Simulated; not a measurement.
# Ir3PrSi, PBE: a self-consistent calculation at fixed positions

Program: an electronic-structure code (development build), plane waves with its own PAW datasets. The cell is a known structure type with other elements put in, then strained and with its atoms displaced. It was generated, and needn't be a real material.

## Input

Lengths are in Å, energies in eV and positions fractional. Keys for the starting density, mixing and convergence are left out.

```yaml
crystal:
  lattice:
    - [4.535157, -0.066402, 0.127107]
    - [-0.066402, 4.16819, -0.032953]
    - [0.127107, -0.032953, 4.427917]
  atoms:
    - { symbol: Ir, position: [0.998736, 0.501007, 0.489771] }
    - { symbol: Ir, position: [0.499143, 0.021207, 0.474607] }
    - { symbol: Ir, position: [0.488386, 0.499721, 0.01902] }
    - { symbol: Pr, position: [0.994447, 0.008912, 0.982719] }
    - { symbol: Si, position: [0.50185, 0.512323, 0.498752] }
kpoints:
  mp_grid: { grid: [4, 4, 4], shift: [0.0, 0.0, 0.5] }
magnetization:
  spin_polarized: false
scf:
  occupations: { method: fermi_dirac }
  lower_state_search: "off"
hamiltonian:
  pseudopotentials: { kind: paw }
  xc: pbe
basis:
  ecutwfc: 420
```

## Result

- Free energy: -43376.0136 eV per cell, -8675.2027 eV per atom (its zero depends on the PAW datasets)
- Energy extrapolated to zero smearing: -43375.7961 eV per cell
- Valence electrons: 68
- k-points at the start of the run: 32
- Spin: not polarised

Electrons near each atom are the smooth valence density's integral over a sphere (radii in Å: Ir 1.40, Pr 1.40, Si 1.40). The spheres may overlap, only waves up to 11 Å⁻¹ are summed, and the values aren't ionic charges.

| Atom | Electrons |
|---|---|
| Ir 1 | 16.17 |
| Ir 2 | 16.43 |
| Ir 3 | 16.26 |
| Pr 4 | 10.48 |
| Si 5 | 6.01 |

Long-wave Fourier components of the smooth valence density, as its integral over the cell times exp(-iG·r), in electrons:

| h k l | d, Å | Re | Im |
|---|---|---|---|
| 1 0 0 | 4.528 | -6.92 | -0.60 |
| 0 0 1 | 4.422 | -6.84 | -3.62 |
| 0 1 0 | 4.167 | -6.86 | -1.95 |
| 1 0 1 | 3.257 | -3.32 | 2.39 |
| 1 -1 0 | 3.113 | -3.22 | -0.24 |
| 1 0 -1 | 3.078 | -3.24 | -3.44 |
| 0 1 -1 | 3.054 | -2.91 | -0.06 |
| 1 1 0 | 3.021 | -3.29 | 1.81 |
| 0 1 1 | 3.011 | -3.30 | 1.75 |
| 1 -1 1 | 2.607 | 28.8 | 3.57 |
| 1 1 1 | 2.527 | 28.1 | 0.78 |
| 1 -1 -1 | 2.488 | 27.4 | 0.92 |
| 1 1 -1 | 2.463 | 26.7 | -1.64 |
| 2 0 0 | 2.264 | 24.6 | 1.42 |

This state isn't known to be the ground state.
